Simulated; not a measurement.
# Nb6Ga2, a composed functional: a self-consistent calculation at fixed positions

Program: an electronic-structure code (development build), plane waves with its own PAW datasets. The cell is strained, with displaced atoms. It was generated, and needn't be a real material.

## Input

Lengths are in Å, energies in eV and positions fractional. Keys for the starting density, mixing and convergence are left out.

```yaml
crystal:
  lattice:
    - [5.29613, 0.003401, -0.007176]
    - [0.003401, 5.293801, -0.006898]
    - [-0.007176, -0.006898, 5.266359]
  atoms:
    - { symbol: Nb, position: [0.254283, 0.98585, 0.478784] }
    - { symbol: Nb, position: [0.505625, 0.766126, 0.982364] }
    - { symbol: Nb, position: [0.736192, 0.013508, 0.50453] }
    - { symbol: Nb, position: [0.527513, 0.251029, 0.0053] }
    - { symbol: Nb, position: [0.006588, 0.499476, 0.75063] }
    - { symbol: Nb, position: [0.000184, 0.509572, 0.246125] }
    - { symbol: Ga, position: [0.98962, 0.997051, 0.959276] }
    - { symbol: Ga, position: [0.488152, 0.500759, 0.527064] }
kpoints:
  mp_grid: { grid: [4, 4, 4], shift: [0.0, 0.0, 0.0] }
magnetization:
  spin_polarized: false
scf:
  occupations: { method: fermi_dirac }
  lower_state_search: "off"
hamiltonian:
  pseudopotentials: { kind: paw }
  xc: { exchange: rpbe, correlation: lda }
basis:
  ecutwfc: 420
```

## Result

- Free energy: -35274.8594 eV per cell, -4409.3574 eV per atom (its zero depends on the PAW datasets)
- Energy extrapolated to zero smearing: -35274.6722 eV per cell
- Valence electrons: 104
- k-points at the start of the run: 36
- Spin: not polarised

Electrons near each atom are the smooth valence density's integral over a sphere (radii in Å: Nb 1.40, Ga 1.40). The spheres may overlap, only waves up to 11 Å⁻¹ are summed, and the values aren't ionic charges.

| Atom | Electrons |
|---|---|
| Nb 1 | 11.40 |
| Nb 2 | 11.43 |
| Nb 3 | 11.44 |
| Nb 4 | 11.43 |
| Nb 5 | 11.41 |
| Nb 6 | 11.38 |
| Ga 7 | 12.27 |
| Ga 8 | 12.26 |

Long-wave Fourier components of the smooth valence density, as its integral over the cell times exp(-iG·r), in electrons:

| h k l | d, Å | Re | Im |
|---|---|---|---|
| 1 0 0 | 5.296 | -1.04 | 1.59 |
| 0 1 0 | 5.294 | 0.95 | 0.85 |
| 0 0 1 | 5.266 | 0.12 | 4.55 |
| 1 1 0 | 3.747 | 4.28 | 2.38 |
| 1 -1 0 | 3.742 | -1.00 | 1.21 |
| 1 0 -1 | 3.739 | 5.40 | 2.91 |
| 0 1 -1 | 3.738 | 4.31 | -0.03 |
| 1 0 1 | 3.729 | 3.29 | 3.31 |
| 0 1 1 | 3.729 | 3.08 | 0.08 |
| 1 1 -1 | 3.058 | -0.22 | -3.65 |
| 1 -1 -1 | 3.050 | 3.11 | -4.24 |
| 1 -1 1 | 3.050 | -3.05 | 3.69 |
| 1 1 1 | 3.047 | -0.77 | 3.72 |
| 2 0 0 | 2.648 | 28.3 | -1.24 |

This state isn't known to be the ground state.
